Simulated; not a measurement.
# ReO6RhSr2, PBE: a self-consistent calculation at fixed positions

Program: an electronic-structure code (development build), plane waves with its own PAW datasets. The cell is a known structure type with other elements put in, at an estimated volume. It was generated, and needn't be a real material.

## Input

Lengths are in Å, energies in eV and positions fractional. Keys for the starting density, mixing and convergence are left out.

```yaml
crystal:
  lattice:
    - [0.0, 5.613153, 0.0]
    - [5.613153, 0.0, 0.0]
    - [2.806576, 2.806576, -3.991717]
  atoms:
    - { symbol: Re, position: [0.0, 0.0, 0.0] }
    - { symbol: O, position: [0.2466, 0.2466, 0.0] }
    - { symbol: O, position: [0.2466, 0.7534, 0.0] }
    - { symbol: O, position: [0.7534, 0.7534, 0.0] }
    - { symbol: O, position: [0.7534, 0.2466, 0.0] }
    - { symbol: Rh, position: [0.5, 0.5, 0.0] }
    - { symbol: O, position: [0.2471, 0.2471, 0.5058] }
    - { symbol: O, position: [0.7529, 0.7529, 0.4942] }
    - { symbol: Sr, position: [0.75, 0.25, 0.5] }
    - { symbol: Sr, position: [0.25, 0.75, 0.5] }
kpoints:
  mp_grid: { grid: [4, 4, 5], shift: [0.5, 0.5, 0.0] }
magnetization:
  spin_polarized: false
scf:
  occupations: { method: cold, width: 0.0356 }
  lower_state_search: "off"
hamiltonian:
  pseudopotentials: { kind: paw }
  xc: pbe
basis:
  ecutwfc: 420
```

## Result

- Free energy: -27767.5409 eV per cell, -2776.7541 eV per atom (its zero depends on the PAW datasets)
- Energy extrapolated to zero smearing: -27767.5417 eV per cell
- Valence electrons: 88
- k-points at the start of the run: 26
- Spin: not polarised

Electrons near each atom are the smooth valence density's integral over a sphere (radii in Å: Re 1.40, O 0.95, Rh 1.40, Sr 1.40). The spheres may overlap, only waves up to 11 Å⁻¹ are summed, and the values aren't ionic charges.

| Atom | Electrons |
|---|---|
| Re 1 | 14.41 |
| O 2 | 5.74 |
| O 3 | 5.74 |
| O 4 | 5.74 |
| O 5 | 5.74 |
| Rh 6 | 16.79 |
| O 7 | 5.73 |
| O 8 | 5.73 |
| Sr 9 | 8.02 |
| Sr 10 | 8.02 |

Long-wave Fourier components of the smooth valence density, as its integral over the cell times exp(-iG·r), in electrons:

| h k l | d, Å | Re | Im |
|---|---|---|---|
| 0 1 0 | 4.592 | -1.82 | 0.00 |
| 0 1 1 | 4.592 | -1.82 | 0.00 |
| 1 0 0 | 4.592 | -1.82 | 0.00 |
| 1 0 1 | 4.592 | -1.82 | 0.00 |
| 0 0 1 | 3.992 | 21.0 | 0.00 |
| 1 -1 0 | 3.969 | 20.9 | 0.00 |
| 1 1 1 | 3.969 | 20.9 | 0.00 |
| 1 1 2 | 2.814 | 17.5 | 0.00 |
| 1 -1 1 | 2.814 | 17.5 | 0.00 |
| 1 -1 -1 | 2.814 | 17.5 | 0.00 |
| 1 1 0 | 2.814 | 17.5 | 0.00 |
| 0 2 1 | 2.807 | 17.4 | 0.00 |
| 2 0 1 | 2.807 | 17.4 | 0.00 |
| 0 1 2 | 2.405 | -2.51 | 0.00 |

This state isn't known to be the ground state.
